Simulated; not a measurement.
# FeBr2O2H4, a composed functional: a self-consistent calculation at fixed positions

Program: an electronic-structure code (development build), plane waves with its own PAW datasets. The cell is a known structure type with other elements put in, at an estimated volume. It was generated, and needn't be a real material.

## Input

Lengths are in Å, energies in eV and positions fractional. Keys for the starting density, mixing and convergence are left out.

```yaml
crystal:
  lattice:
    - [3.810571, 4.428656, 0.0]
    - [3.810571, -4.428656, 0.0]
    - [0.536205, 0.0, -3.730267]
  atoms:
    - { symbol: Fe, position: [0.0, 0.0, 0.0] }
    - { symbol: Br, position: [0.23866, 0.23866, 0.44156] }
    - { symbol: Br, position: [0.76134, 0.76134, 0.55844] }
    - { symbol: O, position: [0.24273, 0.75727, 0.0] }
    - { symbol: O, position: [0.75727, 0.24273, 0.0] }
    - { symbol: H, position: [0.4224, 0.7704, 0.901] }
    - { symbol: H, position: [0.2296, 0.5776, 0.099] }
    - { symbol: H, position: [0.5776, 0.2296, 0.099] }
    - { symbol: H, position: [0.7704, 0.4224, 0.901] }
kpoints:
  mp_grid: { grid: [3, 3, 5], shift: [0.0, 0.0, 0.5] }
magnetization:
  spin_polarized: false
scf:
  occupations: { method: fermi_dirac }
  lower_state_search: "off"
hamiltonian:
  pseudopotentials: { kind: paw }
  xc: { exchange: r2scan, correlation: pbesol }
basis:
  ecutwfc: 500
```

## Result

- Free energy: -11293.1638 eV per cell, -1254.7960 eV per atom (its zero depends on the PAW datasets)
- Energy extrapolated to zero smearing: -11293.1637 eV per cell
- Valence electrons: 46
- k-points at the start of the run: 16
- Spin: not polarised

Electrons near each atom are the smooth valence density's integral over a sphere (radii in Å: Fe 1.40, Br 1.40, O 0.95, H 0.66). The spheres may overlap, only waves up to 11 Å⁻¹ are summed, and the values aren't ionic charges.

| Atom | Electrons |
|---|---|
| Fe 1 | 15.17 |
| Br 2 | 6.14 |
| Br 3 | 6.14 |
| O 4 | 5.87 |
| O 5 | 5.87 |
| H 6 | 0.82 |
| H 7 | 0.82 |
| H 8 | 0.82 |
| H 9 | 0.82 |

Long-wave Fourier components of the smooth valence density, as its integral over the cell times exp(-iG·r), in electrons:

| h k l | d, Å | Re | Im |
|---|---|---|---|
| 0 1 0 | 5.743 | 14.4 | 0.00 |
| 1 0 0 | 5.743 | 14.4 | 0.00 |
| 1 -1 0 | 4.429 | 10.4 | 0.00 |
| 1 1 0 | 3.772 | 15.7 | 0.00 |
| 0 0 1 | 3.730 | 16.9 | 0.00 |
| 0 1 1 | 3.296 | 8.48 | 0.00 |
| 1 0 1 | 3.296 | 8.48 | 0.00 |
| 0 1 -1 | 2.984 | 13.1 | 0.00 |
| 1 0 -1 | 2.984 | 13.1 | 0.00 |
| 0 2 0 | 2.872 | -3.33 | 0.00 |
| 2 0 0 | 2.872 | -3.33 | 0.00 |
| 1 1 1 | 2.864 | 25.7 | 0.00 |
| 1 -1 1 | 2.853 | -3.30 | 0.00 |
| 1 -1 -1 | 2.853 | -3.30 | 0.00 |

This state isn't known to be the ground state.
